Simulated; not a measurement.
# NbCrF6, PBE: a self-consistent calculation at fixed positions

Program: an electronic-structure code (development build), plane waves with its own PAW datasets. The cell is a slab in vacuum. It was generated, and needn't be a real material.

## Input

Lengths are in Å, energies in eV and positions fractional. Keys for the starting density, mixing and convergence are left out.

```yaml
crystal:
  lattice:
    - [5.624806, 0.0, 0.0]
    - [2.779334, -5.097824, 0.0]
    - [0.0, 0.0, 16.201325]
  atoms:
    - { symbol: Nb, position: [0.752934, 0.650887, 0.253392] }
    - { symbol: Cr, position: [0.378815, 0.339923, 0.112253] }
    - { symbol: F, position: [0.220617, 0.174509, 0.043422] }
    - { symbol: F, position: [0.064479, 0.485394, 0.188538] }
    - { symbol: F, position: [0.587824, 0.496361, 0.18729] }
    - { symbol: F, position: [0.733022, 0.173859, 0.041942] }
    - { symbol: F, position: [0.179884, 0.7475, 0.033138] }
    - { symbol: F, position: [0.593493, 0.938602, 0.19788] }
kpoints:
  mp_grid: { grid: [4, 4, 1], shift: [0.0, 0.0, 0.0] }
magnetization:
  spin_polarized: false
scf:
  occupations: { method: fermi_dirac }
  lower_state_search: "off"
hamiltonian:
  pseudopotentials: { kind: paw }
  xc: pbe
basis:
  ecutwfc: 420
```

## Result

- Free energy: -12772.9161 eV per cell, -1596.6145 eV per atom (its zero depends on the PAW datasets)
- Energy extrapolated to zero smearing: -12772.6865 eV per cell
- Valence electrons: 69
- k-points at the start of the run: 10
- Spin: not polarised

Electrons near each atom are the smooth valence density's integral over a sphere (radii in Å: Nb 1.40, Cr 1.40, F 0.96). The spheres may overlap, only waves up to 11 Å⁻¹ are summed, and the values aren't ionic charges.

| Atom | Electrons |
|---|---|
| Nb 1 | 12.28 |
| Cr 2 | 13.03 |
| F 3 | 6.54 |
| F 4 | 6.77 |
| F 5 | 6.73 |
| F 6 | 6.52 |
| F 7 | 6.47 |
| F 8 | 6.82 |

Long-wave Fourier components of the smooth valence density, as its integral over the cell times exp(-iG·r), in electrons:

| h k l | d, Å | Re | Im |
|---|---|---|---|
| 0 0 1 | 16.201 | 38.2 | -45.7 |
| 0 0 2 | 8.101 | -5.99 | -35.6 |
| 0 0 3 | 5.400 | -8.40 | -4.85 |
| 0 1 0 | 5.098 | -13.1 | -5.08 |
| 1 0 0 | 4.939 | -9.83 | 0.41 |
| 1 1 0 | 4.912 | -10.9 | 8.26 |
| 0 1 1 | 4.863 | -0.42 | 2.57 |
| 0 1 -1 | 4.863 | -3.33 | -26.0 |
| 1 0 1 | 4.724 | 2.64 | -1.20 |
| 1 0 -1 | 4.724 | -11.9 | -19.3 |
| 1 1 1 | 4.700 | 4.65 | 25.2 |
| 1 1 -1 | 4.700 | -0.02 | -3.48 |
| 0 1 2 | 4.315 | 1.74 | -6.03 |
| 0 1 -2 | 4.315 | 25.2 | -21.7 |

This state isn't known to be the ground state.
